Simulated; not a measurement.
# Ba2CaMoO6, PBE: a self-consistent calculation at fixed positions

Program: an electronic-structure code (development build), plane waves with its own PAW datasets. The cell is a slab in vacuum. It was generated, and needn't be a real material.

## Input

Lengths are in Å, energies in eV and positions fractional. Keys for the starting density, mixing and convergence are left out.

```yaml
crystal:
  lattice:
    - [5.928248, 0.0, 0.0]
    - [2.981672, 5.137076, 0.0]
    - [0.0, 0.0, 16.782838]
  atoms:
    - { symbol: Ba, position: [0.523598, 0.556661, 0.246358] }
    - { symbol: Ba, position: [0.86254, 0.855219, 0.108053] }
    - { symbol: Ca, position: [0.207153, 0.19529, 0.180087] }
    - { symbol: Mo, position: [0.530254, 0.541375, 0.031906] }
    - { symbol: O, position: [0.578785, 0.019503, 0.256143] }
    - { symbol: O, position: [0.386462, 0.381913, 0.102148] }
    - { symbol: O, position: [0.825436, 0.410189, 0.100938] }
    - { symbol: O, position: [0.008809, 0.03687, 0.258544] }
    - { symbol: O, position: [0.036245, 0.569416, 0.259503] }
    - { symbol: O, position: [0.375724, 0.860438, 0.098314] }
kpoints:
  mp_grid: { grid: [4, 4, 1], shift: [0.0, 0.0, 0.0] }
magnetization:
  spin_polarized: false
scf:
  occupations: { method: fermi_dirac }
  lower_state_search: "off"
hamiltonian:
  pseudopotentials: { kind: paw }
  xc: pbe
basis:
  ecutwfc: 420
```

## Result

- Free energy: -22074.6366 eV per cell, -2207.4637 eV per atom (its zero depends on the PAW datasets)
- Energy extrapolated to zero smearing: -22074.3632 eV per cell
- Valence electrons: 80
- k-points at the start of the run: 10
- Spin: not polarised

Electrons near each atom are the smooth valence density's integral over a sphere (radii in Å: Ba 1.40, Ca 1.40, Mo 1.40, O 0.95). The spheres may overlap, only waves up to 11 Å⁻¹ are summed, and the values aren't ionic charges.

| Atom | Electrons |
|---|---|
| Ba 1 | 7.32 |
| Ba 2 | 7.35 |
| Ca 3 | 8.79 |
| Mo 4 | 12.86 |
| O 5 | 5.37 |
| O 6 | 5.60 |
| O 7 | 5.62 |
| O 8 | 5.36 |
| O 9 | 5.36 |
| O 10 | 5.61 |

Long-wave Fourier components of the smooth valence density, as its integral over the cell times exp(-iG·r), in electrons:

| h k l | d, Å | Re | Im |
|---|---|---|---|
| 0 0 1 | 16.783 | 38.5 | -55.7 |
| 0 0 2 | 8.391 | -13.2 | -35.4 |
| 0 0 3 | 5.594 | -5.00 | -2.98 |
| 1 1 0 | 5.142 | 5.76 | -6.49 |
| 0 1 0 | 5.137 | -9.28 | 0.71 |
| 1 0 0 | 5.127 | -10.3 | -1.15 |
| 1 1 1 | 4.917 | 5.30 | -4.89 |
| 1 1 -1 | 4.917 | 9.53 | -8.35 |
| 0 1 1 | 4.912 | -12.4 | 1.90 |
| 0 1 -1 | 4.912 | -8.83 | 1.16 |
| 1 0 1 | 4.904 | -14.2 | 1.44 |
| 1 0 -1 | 4.904 | -8.67 | -0.64 |
| 1 1 2 | 4.385 | 5.67 | -4.18 |
| 1 1 -2 | 4.385 | 15.9 | -4.31 |

This state isn't known to be the ground state.
